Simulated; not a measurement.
# Au2Sb4La2, PBE: a self-consistent calculation at fixed positions

Program: an electronic-structure code (development build), plane waves with its own PAW datasets. The cell is a slab in vacuum. It was generated, and needn't be a real material.

## Input

Lengths are in Å, energies in eV and positions fractional. Keys for the starting density, mixing and convergence are left out.

```yaml
crystal:
  lattice:
    - [4.422114, 0.0, 0.0]
    - [0.38636, 10.746464, 0.0]
    - [0.0, 0.0, 16.044806]
  atoms:
    - { symbol: Au, position: [0.218531, 0.983919, 0.213372] }
    - { symbol: Au, position: [0.724436, 0.98935, 0.073566] }
    - { symbol: Sb, position: [0.254593, 0.169051, 0.066455] }
    - { symbol: Sb, position: [0.710704, 0.819661, 0.210531] }
    - { symbol: La, position: [0.228793, 0.741611, 0.06806] }
    - { symbol: La, position: [0.717572, 0.229722, 0.21151] }
    - { symbol: Sb, position: [0.21575, 0.490256, 0.209229] }
    - { symbol: Sb, position: [0.744705, 0.499382, 0.068688] }
kpoints:
  mp_grid: { grid: [4, 2, 1], shift: [0.5, 0.5, 0.0] }
magnetization:
  spin_polarized: false
scf:
  occupations: { method: fermi_dirac }
  lower_state_search: "off"
hamiltonian:
  pseudopotentials: { kind: paw }
  xc: pbe
basis:
  ecutwfc: 420
```

## Result

- Free energy: -64737.7903 eV per cell, -8092.2238 eV per atom (its zero depends on the PAW datasets)
- Energy extrapolated to zero smearing: -64737.6610 eV per cell
- Valence electrons: 120
- k-points at the start of the run: 4
- Spin: not polarised

Electrons near each atom are the smooth valence density's integral over a sphere (radii in Å: Au 1.40, Sb 1.40, La 1.40). The spheres may overlap, only waves up to 11 Å⁻¹ are summed, and the values aren't ionic charges.

| Atom | Electrons |
|---|---|
| Au 1 | 17.77 |
| Au 2 | 17.77 |
| Sb 3 | 13.01 |
| Sb 4 | 13.05 |
| La 5 | 8.14 |
| La 6 | 8.13 |
| Sb 7 | 12.96 |
| Sb 8 | 12.97 |

Long-wave Fourier components of the smooth valence density, as the integral over the cell of the density times exp(-iG·r), in electrons:

| h k l | d, Å | Re | Im |
|---|---|---|---|
| 0 0 1 | 16.045 | 67.1 | -81.6 |
| 0 1 0 | 10.746 | 21.6 | 2.65 |
| 0 1 1 | 8.929 | 15.1 | -16.2 |
| 0 1 -1 | 8.929 | 7.62 | 14.8 |
| 0 0 2 | 8.022 | -13.2 | -67.3 |
| 0 1 2 | 6.429 | -3.05 | -17.7 |
| 0 1 -2 | 6.429 | -4.72 | 6.57 |
| 0 2 0 | 5.373 | 27.5 | 3.27 |
| 0 0 3 | 5.348 | -20.2 | -10.9 |
| 0 2 1 | 5.095 | 24.0 | -24.2 |
| 0 2 -1 | 5.095 | 7.42 | 13.7 |
| 0 1 3 | 4.788 | -9.69 | -5.33 |
| 0 1 -3 | 4.788 | 1.11 | -3.01 |
| 0 2 2 | 4.464 | -3.58 | -32.6 |

This state isn't known to be the ground state.
